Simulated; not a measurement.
# Li2Sn2S6, a composed functional: a self-consistent calculation at fixed positions

Program: an electronic-structure code (development build), plane waves with its own PAW datasets. The cell is a known structure type with other elements put in, then strained and with its atoms displaced. It was generated, and needn't be a real material.

## Input

Lengths are in Å, energies in eV and positions fractional. Keys for the starting density, mixing and convergence are left out.

```yaml
crystal:
  lattice:
    - [5.780583, 3.476404, 0.100062]
    - [5.795679, -3.500352, -0.032406]
    - [3.920794, -0.108515, -5.159228]
  atoms:
    - { symbol: Li, position: [0.238807, 0.781298, 0.985164] }
    - { symbol: Li, position: [0.763894, 0.251037, 0.993566] }
    - { symbol: Sn, position: [0.161341, 0.163464, 0.397774] }
    - { symbol: Sn, position: [0.851619, 0.854518, 0.576572] }
    - { symbol: S, position: [0.781611, 0.212158, 0.497719] }
    - { symbol: S, position: [0.220223, 0.766999, 0.515044] }
    - { symbol: S, position: [0.168566, 0.228712, 0.67349] }
    - { symbol: S, position: [0.778824, 0.809116, 0.336631] }
    - { symbol: S, position: [0.321522, 0.330437, 0.06167] }
    - { symbol: S, position: [0.660796, 0.672271, 0.960372] }
kpoints:
  mp_grid: { grid: [3, 3, 4], shift: [0.0, 0.0, 0.0] }
magnetization:
  spin_polarized: false
scf:
  occupations: { method: tetrahedron }
  lower_state_search: "off"
hamiltonian:
  pseudopotentials: { kind: paw }
  xc: { exchange: { rpw86: 0.29, slater: 0.71 }, correlation: lda }
basis:
  ecutwfc: 420
```

## Result

- Free energy: -17633.2186 eV per cell, -1763.3219 eV per atom (its zero depends on the PAW datasets)
- Valence electrons: 70
- k-points at the start of the run: 19
- Spin: not polarised

Electrons near each atom are the smooth valence density's integral over a sphere (radii in Å: Li 1.40, Sn 1.40, S 1.32). The spheres may overlap, only waves up to 11 Å⁻¹ are summed, and the values aren't ionic charges.

| Atom | Electrons |
|---|---|
| Li 1 | 2.57 |
| Li 2 | 2.67 |
| Sn 3 | 13.78 |
| Sn 4 | 13.70 |
| S 5 | 5.81 |
| S 6 | 5.65 |
| S 7 | 5.54 |
| S 8 | 5.57 |
| S 9 | 6.05 |
| S 10 | 5.49 |

Long-wave Fourier components of the smooth valence density, as its integral over the cell times exp(-iG·r), in electrons:

| h k l | d, Å | Re | Im |
|---|---|---|---|
| 1 0 0 | 5.623 | 13.7 | -0.26 |
| 0 1 0 | 5.517 | 12.8 | -0.95 |
| 1 1 1 | 5.435 | -2.77 | -0.14 |
| 0 0 1 | 5.179 | -19.1 | -1.30 |
| 0 1 1 | 4.825 | -21.8 | -1.01 |
| 1 0 1 | 4.664 | -21.1 | 0.13 |
| 1 1 0 | 4.628 | -6.52 | 0.24 |
| 1 -1 0 | 3.486 | 21.2 | 2.63 |
| 1 2 1 | 3.382 | 16.4 | -1.16 |
| 2 1 1 | 3.371 | 17.4 | -0.62 |
| 1 0 -1 | 3.300 | -9.06 | -1.37 |
| 1 1 2 | 3.234 | 21.6 | 0.73 |
| 0 1 -1 | 3.206 | -7.67 | 0.29 |
| 0 2 1 | 2.958 | 1.22 | -0.04 |

This state isn't known to be the ground state.
